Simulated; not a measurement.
# CuN2Cl2, PBE: a self-consistent calculation at fixed positions

Program: an electronic-structure code (development build), plane waves with its own PAW datasets. The cell is a known structure type with other elements put in, at an estimated volume. It was generated, and needn't be a real material.

## Input

Lengths are in Å, energies in eV and positions fractional. Keys for the starting density, mixing and convergence are left out.

```yaml
crystal:
  lattice:
    - [3.899815, 3.899815, 0.0]
    - [3.899815, -3.899815, 0.0]
    - [0.0, 0.0, -3.76754]
  atoms:
    - { symbol: Cu, position: [0.0, 0.0, 0.0] }
    - { symbol: "N", position: [0.25, 0.75, 0.0] }
    - { symbol: "N", position: [0.75, 0.25, 0.0] }
    - { symbol: Cl, position: [0.233, 0.233, 0.5] }
    - { symbol: Cl, position: [0.767, 0.767, 0.5] }
kpoints:
  mp_grid: { grid: [3, 3, 5], shift: [0.0, 0.0, 0.0] }
magnetization:
  spin_polarized: false
scf:
  occupations: { method: methfessel_paxton, width: 0.036 }
  lower_state_search: "off"
hamiltonian:
  pseudopotentials: { kind: paw }
  xc: pbe
basis:
  ecutwfc: 420
```

## Result

- Free energy: -9541.1270 eV per cell, -1908.2254 eV per atom (its zero depends on the PAW datasets)
- Energy extrapolated to zero smearing: -9541.1269 eV per cell
- Valence electrons: 43
- k-points at the start of the run: 12
- Spin: not polarised

Electrons near each atom are the smooth valence density's integral over a sphere (radii in Å: Cu 1.40, N 1.02, Cl 1.28). The spheres may overlap, only waves up to 11 Å⁻¹ are summed, and the values aren't ionic charges.

| Atom | Electrons |
|---|---|
| Cu 1 | 18.54 |
| N 2 | 4.16 |
| N 3 | 4.16 |
| Cl 4 | 5.99 |
| Cl 5 | 5.99 |

Long-wave Fourier components of the smooth valence density, as its integral over the cell times exp(-iG·r), in electrons:

| h k l | d, Å | Re | Im |
|---|---|---|---|
| 0 1 0 | 5.515 | 18.3 | 0.00 |
| 1 0 0 | 5.515 | 18.3 | 0.00 |
| 1 1 0 | 3.900 | 14.5 | 0.00 |
| 1 -1 0 | 3.900 | 17.4 | 0.00 |
| 0 0 1 | 3.768 | 14.2 | 0.00 |
| 0 1 1 | 3.111 | 13.8 | 0.00 |
| 0 1 -1 | 3.111 | 13.8 | 0.00 |
| 1 0 1 | 3.111 | 13.8 | 0.00 |
| 1 0 -1 | 3.111 | 13.8 | 0.00 |
| 0 2 0 | 2.758 | 2.22 | 0.00 |
| 2 0 0 | 2.758 | 2.22 | 0.00 |
| 1 1 1 | 2.710 | 25.3 | 0.00 |
| 1 1 -1 | 2.710 | 25.3 | 0.00 |
| 1 -1 1 | 2.710 | 2.20 | 0.00 |

This state isn't known to be the ground state.
